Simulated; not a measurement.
# Sm2Al4Si4, PBE: a self-consistent calculation at fixed positions

Program: an electronic-structure code (development build), plane waves with its own PAW datasets. The cell is a known structure type with other elements put in, at an estimated volume. It was generated, and needn't be a real material.

## Input

Lengths are in Å, energies in eV and positions fractional. Keys for the starting density, mixing and convergence are left out.

```yaml
crystal:
  lattice:
    - [2.07496149, 3.59393733, 0.0]
    - [-2.07496149, 3.59393733, 0.0]
    - [0.0, 0.0, 13.16219937]
  atoms:
    - { symbol: Sm, position: [0.0, 0.0, 0.0], spin: 5.0 }
    - { symbol: Sm, position: [0.0, 0.0, 0.5], spin: -5.0 }
    - { symbol: Al, position: [0.3333, 0.3334, 0.3216], spin: 0.0 }
    - { symbol: Al, position: [0.3333, 0.3334, 0.8216], spin: 0.0 }
    - { symbol: Al, position: [0.6667, 0.6666, 0.1784], spin: 0.0 }
    - { symbol: Al, position: [0.6667, 0.6666, 0.6784], spin: 0.0 }
    - { symbol: Si, position: [0.3333, 0.3334, 0.13085], spin: 0.0 }
    - { symbol: Si, position: [0.3333, 0.3334, 0.63085], spin: 0.0 }
    - { symbol: Si, position: [0.6667, 0.6666, 0.36915], spin: 0.0 }
    - { symbol: Si, position: [0.6667, 0.6666, 0.86915], spin: 0.0 }
kpoints:
  mp_grid: { grid: [5, 5, 2], shift: [0.0, 0.0, 0.5] }
magnetization:
  spin_polarized: true
scf:
  occupations: { method: fermi_dirac }
hamiltonian:
  pseudopotentials: { kind: paw }
  xc: pbe
basis:
  ecutwfc: 420
```

## Result

- Free energy: -21185.9306 eV per cell, -2118.5931 eV per atom (its zero depends on the PAW datasets)
- Energy extrapolated to zero smearing: -21185.6602 eV per cell
- Valence electrons: 60
- k-points at the start of the run: 15
- Spin: collinear
- Total spin moment of the cell: about 0.0 μB

Electrons near each atom are the smooth valence density's integral over a sphere (radii in Å: Sm 1.40, Al 1.40, Si 1.40). The spheres may overlap, only waves up to 11 Å⁻¹ are summed, and the values aren't ionic charges. The spin moments are the program's own, from other spheres that don't overlap.

| Atom | Electrons | Spin moment, μB |
|---|---|---|
| Sm 1 | 13.83 | 5.48 |
| Sm 2 | 13.84 | -5.49 |
| Al 3 | 2.25 | 0.01 |
| Al 4 | 2.25 | -0.01 |
| Al 5 | 2.25 | -0.01 |
| Al 6 | 2.25 | 0.01 |
| Si 7 | 3.59 | -0.01 |
| Si 8 | 3.59 | 0.01 |
| Si 9 | 3.59 | 0.01 |
| Si 10 | 3.59 | -0.01 |

Long-wave Fourier components of the smooth valence density, as its integral over the cell times exp(-iG·r), in electrons:

| h k l | d, Å | Re | Im |
|---|---|---|---|
| 0 0 2 | 6.581 | 21.2 | 0.00 |
| 0 1 0 | 3.594 | 15.1 | 0.00 |
| 1 0 0 | 3.594 | 15.1 | 0.00 |
| 1 1 0 | 3.594 | 15.1 | 0.00 |
| 0 0 4 | 3.291 | 12.7 | 0.00 |
| 0 1 2 | 3.154 | 16.4 | 0.00 |
| 0 1 -2 | 3.154 | 22.0 | 0.00 |
| 1 0 2 | 3.154 | 16.4 | 0.00 |
| 1 0 -2 | 3.154 | 22.0 | 0.00 |
| 1 1 2 | 3.154 | 22.0 | 0.00 |
| 1 1 -2 | 3.154 | 16.4 | 0.00 |
| 0 1 4 | 2.427 | 14.8 | 0.00 |
| 0 1 -4 | 2.427 | 14.7 | 0.00 |
| 1 0 4 | 2.427 | 14.8 | 0.00 |

This state isn't known to be the ground state. An open f shell has many self-consistent states, and a run often ends in a higher one.
